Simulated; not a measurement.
# Sc4Te4, a composed functional: a self-consistent calculation at fixed positions

Program: an electronic-structure code (development build), plane waves with its own PAW datasets. The cell is strained, with displaced atoms. It was generated, and needn't be a real material.

## Input

Lengths are in Å, energies in eV and positions fractional. Keys for the starting density, mixing and convergence are left out.

```yaml
crystal:
  lattice:
    - [6.164804, 3.504508, 0.031999]
    - [-2.066942, 3.525306, 0.047699]
    - [-0.012826, 0.082587, 6.671828]
  atoms:
    - { symbol: Sc, position: [0.014222, 0.967073, 0.992516] }
    - { symbol: Sc, position: [0.519863, 0.546861, 0.997534] }
    - { symbol: Sc, position: [0.015915, 0.105535, 0.527425] }
    - { symbol: Sc, position: [0.502844, 0.54007, 0.510155] }
    - { symbol: Te, position: [0.131308, 0.53175, 0.268241] }
    - { symbol: Te, position: [0.66485, 0.000671, 0.2518] }
    - { symbol: Te, position: [0.310916, 0.964167, 0.752321] }
    - { symbol: Te, position: [0.844274, 0.468531, 0.794467] }
kpoints:
  mp_grid: { grid: [3, 5, 3], shift: [0.0, 0.0, 0.5] }
magnetization:
  spin_polarized: false
scf:
  occupations: { method: gaussian, width: 0.0112 }
  lower_state_search: "off"
hamiltonian:
  pseudopotentials: { kind: paw }
  xc:
    exchange: { pbe: { weight: 1.0, kappa: 0.797, mu: 0.151 } }
    correlation: lda
basis:
  ecutwfc: 420
```

## Result

- Free energy: -36466.7313 eV per cell, -4558.3414 eV per atom (its zero depends on the PAW datasets)
- Energy extrapolated to zero smearing: -36466.7310 eV per cell
- Valence electrons: 108
- k-points at the start of the run: 23
- Spin: not polarised

Electrons near each atom are the smooth valence density's integral over a sphere (radii in Å: Sc 1.40, Te 1.40). The spheres may overlap, only waves up to 11 Å⁻¹ are summed, and the values aren't ionic charges.

| Atom | Electrons |
|---|---|
| Sc 1 | 9.86 |
| Sc 2 | 9.68 |
| Sc 3 | 9.84 |
| Sc 4 | 9.60 |
| Te 5 | 14.40 |
| Te 6 | 14.37 |
| Te 7 | 14.46 |
| Te 8 | 14.47 |

Long-wave Fourier components of the smooth valence density, as its integral over the cell times exp(-iG·r), in electrons:

| h k l | d, Å | Re | Im |
|---|---|---|---|
| 1 0 0 | 7.090 | 5.09 | -0.07 |
| 0 0 1 | 6.670 | 2.50 | 2.40 |
| 1 0 1 | 4.881 | 4.66 | 5.95 |
| 1 0 -1 | 4.836 | -2.33 | 3.54 |
| 0 1 0 | 4.085 | -1.07 | 3.66 |
| 1 -1 0 | 3.561 | -0.85 | 3.82 |
| 2 0 0 | 3.545 | 10.7 | -7.60 |
| 0 1 1 | 3.521 | 2.15 | 6.27 |
| 1 1 0 | 3.519 | 9.14 | -11.2 |
| 0 1 -1 | 3.448 | -2.33 | 4.53 |
| 0 0 2 | 3.335 | -12.5 | 6.09 |
| 1 -1 -1 | 3.162 | -28.5 | -11.2 |
| 1 1 1 | 3.145 | 37.4 | 7.32 |
| 2 0 1 | 3.143 | -34.7 | -0.64 |

This state isn't known to be the ground state.
